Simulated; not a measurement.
# Ir3B2Ce, PBE +U: a self-consistent calculation at fixed positions

Program: an electronic-structure code (development build), plane waves with its own PAW datasets. The cell matches entry 1510964 of the Crystallography Open Database, at 0.984 times its volume per atom.

## Input

Lengths are in Å, energies in eV and positions fractional. Keys for the starting density, mixing and convergence are left out.

```yaml
crystal:
  lattice:
    - [5.48988221, 0.0, 0.0]
    - [-2.7449411, 4.75437723, 0.0]
    - [0.0, 0.0, 3.04927153]
  atoms:
    - { symbol: Ir, position: [0.5, 0.0, 0.5], spin: 1.0 }
    - { symbol: Ir, position: [0.5, 0.5, 0.5], spin: 1.0 }
    - { symbol: Ir, position: [0.0, 0.5, 0.5], spin: 1.0 }
    - { symbol: B, position: [0.3333, 0.6667, 0.0] }
    - { symbol: B, position: [0.6666, 0.3333, 0.0] }
    - { symbol: Ce, position: [0.0, 0.0, 0.0], spin: 1.0 }
kpoints:
  mp_grid: { grid: [4, 4, 6], shift: [0.0, 0.0, 0.0] }
magnetization:
  spin_polarized: true
scf:
  occupations: { method: fermi_dirac }
hamiltonian:
  pseudopotentials: { kind: paw }
  xc: pbe
  hubbard:
    projectors: all-electron-ortho-atomic
    sites: [{ species: Ce, l: f, u_eff: 6.82 }]
basis:
  ecutwfc: 420
```

## Result

- Free energy: -42695.9763 eV per cell, -7115.9961 eV per atom (its zero depends on the PAW datasets)
- Energy extrapolated to zero smearing: -42695.9352 eV per cell
- Valence electrons: 69
- k-points at the start of the run: 52 (the crystal's symmetry wasn't imposed)
- Spin: collinear
- Total spin moment of the cell: about 1.1 μB

Electrons near each atom are the smooth valence density's integral over a sphere (radii in Å: Ir 1.40, B 1.15, Ce 1.40). The spheres may overlap, only waves up to 11 Å⁻¹ are summed, and the values aren't ionic charges. The spin moments are the program's own, from other spheres that don't overlap.

| Atom | Electrons | Spin moment, μB |
|---|---|---|
| Ir 1 | 16.40 | -0.01 |
| Ir 2 | 16.40 | -0.01 |
| Ir 3 | 16.40 | -0.01 |
| B 4 | 3.27 | 0.00 |
| B 5 | 3.27 | 0.00 |
| Ce 6 | 9.52 | 1.06 |

Eigenvalues of the Hubbard occupation matrices (spin up; spin down):

- Ce 6 4f: 0.01 0.01 0.01 0.01 0.01 0.01 0.98; 0.01 0.01 0.01 0.01 0.01 0.01 0.01

Long-wave Fourier components of the smooth valence density, as its integral over the cell times exp(-iG·r), in electrons:

| h k l | d, Å | Re | Im |
|---|---|---|---|
| 1 0 0 | 4.754 | -7.77 | 0.00 |
| 1 -1 0 | 4.754 | -7.77 | 0.00 |
| 0 1 0 | 4.754 | -7.77 | 0.00 |
| 0 0 1 | 3.049 | -22.8 | 0.00 |
| 2 -1 0 | 2.745 | -3.01 | 0.00 |
| 1 1 0 | 2.745 | -3.01 | 0.00 |
| 1 -2 0 | 2.745 | -3.01 | 0.00 |
| 1 0 1 | 2.567 | 10.6 | 0.00 |
| 1 0 -1 | 2.567 | 10.6 | 0.00 |
| 1 -1 1 | 2.567 | 10.6 | 0.00 |
| 1 -1 -1 | 2.567 | 10.6 | 0.00 |
| 0 1 1 | 2.567 | 10.6 | 0.00 |
| 0 1 -1 | 2.567 | 10.6 | 0.00 |
| 2 0 0 | 2.377 | 24.4 | 0.00 |

This state isn't known to be the ground state. An open f shell has many self-consistent states, and a run often ends in a higher one.
